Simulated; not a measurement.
# Ba2Au4Ir2, LDA with spin-orbit coupling: a self-consistent calculation at fixed positions

Program: an electronic-structure code (development build), plane waves with its own PAW datasets. The cell is a known structure type with other elements put in, at an estimated volume. It was generated, and needn't be a real material.

## Input

Lengths are in Å, energies in eV and positions fractional. Keys for the starting density, mixing and convergence are left out.

```yaml
crystal:
  lattice:
    - [4.16736, 0.0, 0.0]
    - [2.08368, -5.411552, 0.0]
    - [0.0, 0.0, -7.577018]
  atoms:
    - { symbol: Ba, position: [0.05421, 0.89158, 0.75] }
    - { symbol: Ba, position: [0.94579, 0.10842, 0.25] }
    - { symbol: Au, position: [0.33619, 0.32762, 0.94503] }
    - { symbol: Au, position: [0.66381, 0.67238, 0.44503] }
    - { symbol: Au, position: [0.66381, 0.67238, 0.05497] }
    - { symbol: Au, position: [0.33619, 0.32762, 0.55497] }
    - { symbol: Ir, position: [0.78136, 0.43728, 0.75], spin: 1, spin_axis: [0.0, 0.0, -1.0] }
    - { symbol: Ir, position: [0.21864, 0.56272, 0.25], spin: 1, spin_axis: [0.0, 0.0, -1.0] }
kpoints:
  mp_grid: { grid: [5, 4, 3], shift: [0.0, 0.5, 0.0] }
magnetization:
  noncollinear: true
  spin_orbit: true
scf:
  occupations: { method: fermi_dirac }
hamiltonian:
  pseudopotentials: { kind: paw_fr }
  xc: lda
basis:
  ecutwfc: 420
```

## Result

- Free energy: -86561.3324 eV per cell, -10820.1666 eV per atom (its zero depends on the PAW datasets)
- Energy extrapolated to zero smearing: -86561.2507 eV per cell
- Valence electrons: 130
- k-points at the start of the run: 20
- Spin: spinor wavefunctions, with every site's spin moment under 0.01 μB

Electrons near each atom are the smooth valence density's integral over a sphere (radii in Å: Ba 1.40, Au 1.40, Ir 1.40). The spheres may overlap, only waves up to 11 Å⁻¹ are summed, and the values aren't ionic charges.

| Atom | Electrons |
|---|---|
| Ba 1 | 7.46 |
| Ba 2 | 7.46 |
| Au 3 | 18.02 |
| Au 4 | 18.02 |
| Au 5 | 18.02 |
| Au 6 | 18.02 |
| Ir 7 | 16.12 |
| Ir 8 | 16.12 |

Long-wave Fourier components of the smooth valence density, as its integral over the cell times exp(-iG·r), in electrons:

| h k l | d, Å | Re | Im |
|---|---|---|---|
| 0 1 0 | 5.412 | -46.1 | 0.00 |
| 0 1 1 | 4.404 | 20.7 | 0.00 |
| 0 1 -1 | 4.404 | -20.7 | 0.00 |
| 1 0 0 | 3.889 | -14.7 | 0.00 |
| 1 1 0 | 3.889 | -14.7 | 0.00 |
| 0 0 2 | 3.788 | 8.76 | 0.00 |
| 1 0 1 | 3.460 | -4.10 | 0.00 |
| 1 0 -1 | 3.460 | 4.10 | 0.00 |
| 1 1 1 | 3.460 | 4.10 | 0.00 |
| 1 1 -1 | 3.460 | -4.10 | 0.00 |
| 0 1 2 | 3.104 | -4.01 | 0.00 |
| 0 1 -2 | 3.104 | -4.01 | 0.00 |
| 1 2 0 | 2.728 | 35.4 | 0.00 |
| 1 -1 0 | 2.728 | 35.4 | 0.00 |

This state isn't known to be the ground state.
